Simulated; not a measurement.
# S3, a composed functional: a self-consistent calculation at fixed positions

Program: an electronic-structure code (development build), plane waves with its own PAW datasets. The cell is a known structure type with other elements put in, then strained and with its atoms displaced. It was generated, and needn't be a real material.

## Input

Lengths are in Å, energies in eV and positions fractional. Keys for the starting density, mixing and convergence are left out.

```yaml
crystal:
  lattice:
    - [3.954439, -0.021129, -0.008702]
    - [-1.995518, 3.489573, -0.06339]
    - [-0.009877, -0.088786, 4.58075]
  atoms:
    - { symbol: S, position: [0.209318, 0.029002, 0.297206] }
    - { symbol: S, position: [0.043667, 0.194867, 0.70232] }
    - { symbol: S, position: [0.772744, 0.777323, 0.020592] }
kpoints:
  mp_grid: { grid: [5, 5, 4], shift: [0.0, 0.0, 0.0] }
magnetization:
  spin_polarized: false
scf:
  occupations: { method: fermi_dirac }
  lower_state_search: "off"
hamiltonian:
  pseudopotentials: { kind: paw }
  xc:
    exchange: { pbe: { weight: 1.0, kappa: 0.862, mu: 0.2312 } }
    correlation: lyp
basis:
  ecutwfc: 420
```

## Result

- Free energy: -2716.4973 eV per cell, -905.4991 eV per atom (its zero depends on the PAW datasets)
- Energy extrapolated to zero smearing: -2716.4915 eV per cell
- Valence electrons: 18
- k-points at the start of the run: 51
- Spin: not polarised

Electrons near each atom are the smooth valence density's integral over a sphere (radii in Å: S 1.32). The spheres may overlap, only waves up to 11 Å⁻¹ are summed, and the values aren't ionic charges.

| Atom | Electrons |
|---|---|
| S 1 | 5.60 |
| S 2 | 5.40 |
| S 3 | 5.63 |

Long-wave Fourier components of the smooth valence density, as its integral over the cell times exp(-iG·r), in electrons:

| h k l | d, Å | Re | Im |
|---|---|---|---|
| 0 0 1 | 4.578 | 1.64 | -0.51 |
| 0 1 0 | 3.477 | 4.68 | -0.47 |
| 1 -1 0 | 3.453 | 6.15 | -0.20 |
| 1 0 0 | 3.422 | 4.17 | -0.78 |
| 0 1 -1 | 2.822 | -2.58 | 4.50 |
| 1 -1 1 | 2.777 | -1.94 | 0.12 |
| 1 0 -1 | 2.772 | 0.73 | 1.49 |
| 1 -1 -1 | 2.737 | 5.07 | 0.03 |
| 0 1 1 | 2.719 | 1.38 | 1.36 |
| 1 0 1 | 2.711 | -1.69 | 4.26 |
| 0 0 2 | 2.289 | -1.03 | -0.38 |
| 1 -2 0 | 2.009 | 0.12 | -0.61 |
| 1 1 0 | 1.990 | -0.66 | -1.24 |
| 2 -1 0 | 1.977 | 0.04 | 0.58 |

This state isn't known to be the ground state.
